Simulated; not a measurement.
# Ti2F4Be2S2, PBE: a self-consistent calculation at fixed positions

Program: an electronic-structure code (development build), plane waves with its own PAW datasets. The cell is a stack of two films. It was generated, and needn't be a real material.

## Input

Lengths are in Å, energies in eV and positions fractional. Keys for the starting density, mixing and convergence are left out.

```yaml
crystal:
  lattice:
    - [3.546482, 0.002944, -0.007619]
    - [0.002944, 3.521263, 0.009217]
    - [-0.022751, 0.027522, 10.535171]
  atoms:
    - { symbol: Ti, position: [0.177647, 0.432588, 0.061786], spin: 1.0 }
    - { symbol: Ti, position: [0.682492, 0.932403, 0.321295], spin: -1.0 }
    - { symbol: F, position: [0.188725, 0.951669, 0.195985] }
    - { symbol: F, position: [0.715302, 0.421137, 0.458685] }
    - { symbol: F, position: [0.699527, 0.446732, 0.192784] }
    - { symbol: F, position: [0.209314, 0.924769, 0.455229] }
    - { symbol: Be, position: [0.357906, 0.000795, 0.698438] }
    - { symbol: Be, position: [0.835849, 0.502431, 0.921625] }
    - { symbol: S, position: [0.819396, 0.995007, 0.592632] }
    - { symbol: S, position: [0.331205, 0.512366, 0.811442] }
kpoints:
  mp_grid: { grid: [5, 5, 2], shift: [0.5, 0.5, 0.0] }
magnetization:
  spin_polarized: true
scf:
  occupations: { method: gaussian, width: 0.0449 }
hamiltonian:
  pseudopotentials: { kind: paw }
  xc: pbe
basis:
  ecutwfc: 420
```

## Result

- Free energy: -10222.6896 eV per cell, -1022.2690 eV per atom (its zero depends on the PAW datasets)
- Energy extrapolated to zero smearing: -10222.6864 eV per cell
- Valence electrons: 68
- k-points at the start of the run: 26
- Spin: collinear
- Total spin moment of the cell: about -1.5 μB

Electrons near each atom are the smooth valence density's integral over a sphere (radii in Å: Ti 1.40, F 0.96, Be 1.31, S 1.32). The spheres may overlap, only waves up to 11 Å⁻¹ are summed, and the values aren't ionic charges. The spin moments are the program's own, from other spheres that don't overlap.

| Atom | Electrons | Spin moment, μB |
|---|---|---|
| Ti 1 | 10.90 | 0.29 |
| Ti 2 | 10.70 | -1.04 |
| F 3 | 6.74 | 0.01 |
| F 4 | 6.67 | -0.07 |
| F 5 | 6.74 | -0.01 |
| F 6 | 6.71 | -0.02 |
| Be 7 | 2.41 | 0.00 |
| Be 8 | 2.51 | 0.01 |
| S 9 | 5.39 | -0.22 |
| S 10 | 5.51 | -0.02 |

Long-wave Fourier components of the smooth valence density, as its integral over the cell times exp(-iG·r), in electrons:

| h k l | d, Å | Re | Im |
|---|---|---|---|
| 0 0 1 | 10.535 | -4.53 | -20.2 |
| 0 0 2 | 5.268 | 0.60 | -1.54 |
| 1 0 0 | 3.546 | 0.57 | 0.53 |
| 0 1 0 | 3.521 | -0.09 | 0.05 |
| 0 0 3 | 3.512 | -8.37 | -6.06 |
| 1 0 -1 | 3.365 | -1.47 | -12.3 |
| 1 0 1 | 3.357 | 8.39 | -11.7 |
| 0 1 1 | 3.345 | -13.1 | -9.06 |
| 0 1 -1 | 3.334 | -15.7 | 0.33 |
| 1 0 -2 | 2.948 | 11.8 | 0.49 |
| 1 0 2 | 2.936 | -0.34 | -11.2 |
| 0 1 2 | 2.934 | -11.7 | 1.09 |
| 0 1 -2 | 2.920 | -2.51 | -9.16 |
| 0 0 4 | 2.634 | 3.86 | 3.40 |

This state isn't known to be the ground state.
